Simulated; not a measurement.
# C4Nd2, r2SCAN +U: a self-consistent calculation at fixed positions

Program: an electronic-structure code (development build), plane waves with its own PAW datasets. The cell is strained, with displaced atoms. It was generated, and needn't be a real material.

## Input

Lengths are in Å, energies in eV and positions fractional. Keys for the starting density, mixing and convergence are left out.

```yaml
crystal:
  lattice:
    - [-1.990819, 1.95373, 3.258237]
    - [3.941654, -0.058505, 0.011071]
    - [1.87381, 5.758878, -3.267024]
  atoms:
    - { symbol: C, position: [0.103603, 0.419325, 0.291192] }
    - { symbol: C, position: [0.578486, 0.395518, 0.795063] }
    - { symbol: C, position: [0.411681, 0.618158, 0.203448] }
    - { symbol: C, position: [0.910923, 0.609421, 0.69798] }
    - { symbol: Nd, position: [0.988934, 0.992734, 0.988818], spin: 3.0 }
    - { symbol: Nd, position: [0.502005, 0.011864, 0.504028], spin: -3.0 }
kpoints:
  mp_grid: { grid: [5, 5, 3], shift: [0.5, 0.5, 0.5] }
magnetization:
  spin_polarized: true
scf:
  occupations: { method: fermi_dirac, width: 0.0353 }
hamiltonian:
  pseudopotentials: { kind: paw }
  xc: r2scan
  hubbard:
    projectors: all-electron-ortho-atomic
    sites: [{ species: Nd, l: f, u_eff: 4.45 }]
basis:
  ecutwfc: 500
```

## Result

- Free energy: -15697.9034 eV per cell, -2616.3172 eV per atom (its zero depends on the PAW datasets)
- Energy extrapolated to zero smearing: -15697.8989 eV per cell
- Valence electrons: 44
- k-points at the start of the run: 38
- Spin: collinear
- Total spin moment of the cell: about 0.0 μB

Electrons near each atom are the smooth valence density's integral over a sphere (radii in Å: C 1.06, Nd 1.40). The spheres may overlap, only waves up to 11 Å⁻¹ are summed, and the values aren't ionic charges. The spin moments are the program's own, from other spheres that don't overlap.

| Atom | Electrons | Spin moment, μB |
|---|---|---|
| C 1 | 4.18 | 0.01 |
| C 2 | 3.99 | -0.01 |
| C 3 | 4.19 | -0.01 |
| C 4 | 3.99 | 0.01 |
| Nd 5 | 11.39 | 2.98 |
| Nd 6 | 11.38 | -2.97 |

Long-wave Fourier components of the smooth valence density, as its integral over the cell times exp(-iG·r), in electrons:

| h k l | d, Å | Re | Im |
|---|---|---|---|
| 0 0 1 | 6.646 | -0.06 | 1.08 |
| 1 0 0 | 3.788 | -0.26 | 0.28 |
| 1 -1 0 | 3.422 | -0.09 | -0.23 |
| 0 1 0 | 3.382 | 6.44 | 0.36 |
| 1 -1 -1 | 3.366 | 6.36 | -0.04 |
| 0 1 1 | 3.354 | 0.54 | 1.63 |
| 0 0 2 | 3.323 | 5.80 | 0.32 |
| 1 0 1 | 3.317 | 6.70 | 0.66 |
| 1 0 -1 | 3.266 | 16.5 | 0.00 |
| 1 -1 1 | 2.798 | 20.8 | 1.48 |
| 0 1 -1 | 2.761 | -0.26 | -0.13 |
| 0 1 2 | 2.715 | 19.8 | 0.10 |
| 1 -1 -2 | 2.707 | 0.08 | -1.62 |
| 1 0 2 | 2.521 | 0.22 | 1.46 |

This state isn't known to be the ground state. An open f shell has many self-consistent states, and a run often ends in a higher one.
